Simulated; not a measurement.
# Sc2Rh6, PBEsol +U with spin-orbit coupling: a self-consistent calculation at fixed positions

Program: an electronic-structure code (development build), plane waves with its own PAW datasets. The cell is strained, with displaced atoms. It was generated, and needn't be a real material.

## Input

Lengths are in Å, energies in eV and positions fractional. Keys for the starting density, mixing and convergence are left out.

```yaml
crystal:
  lattice:
    - [3.767582, -0.003207, -3.758791]
    - [0.008849, 3.789176, 0.012056]
    - [3.75004, 0.020905, 3.741249]
  atoms:
    - { symbol: Sc, position: [0.969675, 0.997479, 0.98231] }
    - { symbol: Sc, position: [0.498258, 0.970848, 0.493418] }
    - { symbol: Rh, position: [0.241978, 0.456561, 0.726378], spin: 1, spin_axis: [0.70793, 0.00395, 0.70627] }
    - { symbol: Rh, position: [0.763445, 0.555072, 0.246301], spin: 1, spin_axis: [0.70793, 0.00395, 0.70627] }
    - { symbol: Rh, position: [0.017127, 0.967383, 0.463218], spin: 1, spin_axis: [0.70793, 0.00395, 0.70627] }
    - { symbol: Rh, position: [0.473735, 0.076913, 0.964237], spin: 1, spin_axis: [0.70793, 0.00395, 0.70627] }
    - { symbol: Rh, position: [0.259861, 0.48989, 0.246118], spin: 1, spin_axis: [0.70793, 0.00395, 0.70627] }
    - { symbol: Rh, position: [0.74278, 0.491667, 0.79111], spin: 1, spin_axis: [0.70793, 0.00395, 0.70627] }
kpoints:
  mp_grid: { grid: [4, 5, 4], shift: [0.0, 0.0, 0.5] }
magnetization:
  noncollinear: true
  spin_orbit: true
scf:
  occupations: { method: fermi_dirac }
hamiltonian:
  pseudopotentials: { kind: paw_fr }
  xc: pbesol
  hubbard:
    projectors: all-electron-ortho-atomic
    sites: [{ species: Rh, l: d, u: 3.62, j: 0.86 }]
basis:
  ecutwfc: 420
```

## Result

- Free energy: -42256.0679 eV per cell, -5282.0085 eV per atom (its zero depends on the PAW datasets)
- Energy extrapolated to zero smearing: -42255.9825 eV per cell
- Valence electrons: 124
- k-points at the start of the run: 80
- Spin: spinor wavefunctions, with every site's spin moment under 0.01 μB

Electrons near each atom are the smooth valence density's integral over a sphere (radii in Å: Sc 1.40, Rh 1.40). The spheres may overlap, only waves up to 11 Å⁻¹ are summed, and the values aren't ionic charges.

| Atom | Electrons |
|---|---|
| Sc 1 | 10.33 |
| Sc 2 | 10.21 |
| Rh 3 | 16.84 |
| Rh 4 | 16.81 |
| Rh 5 | 16.77 |
| Rh 6 | 16.96 |
| Rh 7 | 16.75 |
| Rh 8 | 16.86 |

Eigenvalues of the Hubbard occupation matrices (spin and orbital together):

- Rh 3 4d: 0.76 0.76 0.78 0.78 0.83 0.83 0.90 0.90 0.91 0.91
- Rh 4 4d: 0.76 0.76 0.79 0.79 0.84 0.84 0.90 0.90 0.91 0.91
- Rh 5 4d: 0.75 0.75 0.78 0.78 0.84 0.84 0.91 0.91 0.91 0.91
- Rh 6 4d: 0.76 0.76 0.78 0.78 0.85 0.85 0.89 0.89 0.90 0.90
- Rh 7 4d: 0.75 0.75 0.78 0.78 0.83 0.83 0.91 0.91 0.91 0.91
- Rh 8 4d: 0.77 0.77 0.80 0.80 0.84 0.84 0.90 0.90 0.90 0.90

Long-wave Fourier components of the smooth valence density, as the integral over the cell of the density times exp(-iG·r), in electrons:

| h k l | d, Å | Re | Im |
|---|---|---|---|
| 1 0 0 | 5.322 | 0.38 | -2.37 |
| 0 0 1 | 5.297 | 2.22 | -0.11 |
| 0 1 0 | 3.789 | -10.7 | -2.34 |
| 1 0 1 | 3.759 | -9.35 | 1.19 |
| 1 0 -1 | 3.750 | -9.82 | 10.6 |
| 0 1 1 | 3.093 | 5.59 | -7.49 |
| 1 -1 0 | 3.088 | 8.31 | -7.76 |
| 1 1 0 | 3.085 | -6.56 | 5.01 |
| 0 1 -1 | 3.070 | -10.9 | -8.21 |
| 1 1 1 | 2.675 | -6.07 | -0.93 |
| 1 -1 -1 | 2.674 | -6.32 | -1.97 |
| 1 -1 1 | 2.662 | -4.64 | -11.2 |
| 2 0 0 | 2.661 | -8.72 | 4.34 |
| 1 1 -1 | 2.657 | -7.01 | 2.00 |

This state isn't known to be the ground state.
